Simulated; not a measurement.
# Sb2Na2Ti2O, r2SCAN with spin-orbit coupling: a self-consistent calculation at fixed positions

Program: an electronic-structure code (development build), plane waves with its own PAW datasets. The cell is strained, with displaced atoms. It was generated, and needn't be a real material.

## Input

Lengths are in Å, energies in eV and positions fractional. Keys for the starting density, mixing and convergence are left out.

```yaml
crystal:
  lattice:
    - [0.005581, 4.12128, 0.009203]
    - [4.107225, 0.005581, -0.008151]
    - [2.072655, 2.045083, -8.208368]
  atoms:
    - { symbol: Sb, position: [0.117315, 0.116279, 0.75771] }
    - { symbol: Sb, position: [0.884627, 0.888022, 0.247664] }
    - { symbol: Na, position: [0.307665, 0.331032, 0.362925] }
    - { symbol: Na, position: [0.674069, 0.684979, 0.636735] }
    - { symbol: Ti, position: [0.504676, 0.99357, 0.995947], spin: 1, spin_axis: [0.23798, 0.23481, -0.94246] }
    - { symbol: Ti, position: [0.992049, 0.489436, 0.00447], spin: 1, spin_axis: [0.23798, 0.23481, -0.94246] }
    - { symbol: O, position: [0.504792, 0.499076, 0.998889] }
kpoints:
  mp_grid: { grid: [5, 5, 3], shift: [0.5, 0.5, 0.0] }
magnetization:
  noncollinear: true
  spin_orbit: true
scf:
  occupations: { method: fermi_dirac, width: 0.1096 }
hamiltonian:
  pseudopotentials: { kind: paw_fr }
  xc: r2scan
basis:
  ecutwfc: 500
```

## Result

- Free energy: -21535.6450 eV per cell, -3076.5207 eV per atom (its zero depends on the PAW datasets)
- Energy extrapolated to zero smearing: -21535.5937 eV per cell
- Valence electrons: 78
- k-points at the start of the run: 75
- Spin: spinor wavefunctions
- Total spin moment of the cell: about (0.3, 0.3, -1.2) μB

Electrons near each atom are the smooth valence density's integral over a sphere (radii in Å: Sb 1.40, Na 1.40, Ti 1.40, O 0.95). The spheres may overlap, only waves up to 11 Å⁻¹ are summed, and the values aren't ionic charges. The spin moments are the program's own, under a smooth weight round each atom that overlaps its neighbours', so an atom can show some of a neighbour's spin and they needn't add up to the total.

| Atom | Electrons | Spin moment (x, y, z), μB |
|---|---|---|
| Sb 1 | 13.33 | 0.00, 0.00, 0.02 |
| Sb 2 | 13.32 | -0.01, -0.01, 0.02 |
| Na 3 | 8.31 | 0.00, 0.00, 0.00 |
| Na 4 | 8.30 | 0.00, 0.00, 0.00 |
| Ti 5 | 11.08 | 0.12, 0.12, -0.48 |
| Ti 6 | 11.08 | 0.12, 0.12, -0.47 |
| O 7 | 5.78 | 0.01, 0.01, -0.06 |

Long-wave Fourier components of the smooth valence density, as its integral over the cell times exp(-iG·r), in electrons:

| h k l | d, Å | Re | Im |
|---|---|---|---|
| 0 0 1 | 8.209 | 17.7 | -0.02 |
| 0 0 2 | 4.104 | -1.57 | 0.77 |
| 1 0 0 | 4.002 | 5.31 | 0.42 |
| 1 0 1 | 3.993 | 3.83 | -0.37 |
| 0 1 1 | 3.988 | 4.12 | 0.01 |
| 0 1 0 | 3.981 | 4.97 | -0.16 |
| 1 0 -1 | 3.299 | -3.89 | 1.84 |
| 0 1 2 | 3.291 | -5.24 | 0.55 |
| 1 0 2 | 3.285 | -4.85 | 1.20 |
| 0 1 -1 | 3.279 | -3.44 | -1.35 |
| 1 1 1 | 2.913 | 20.7 | -1.50 |
| 1 -1 0 | 2.905 | 20.7 | 2.00 |
| 1 1 0 | 2.746 | -15.4 | -1.07 |
| 1 1 2 | 2.745 | -18.8 | -0.90 |

This state isn't known to be the ground state.
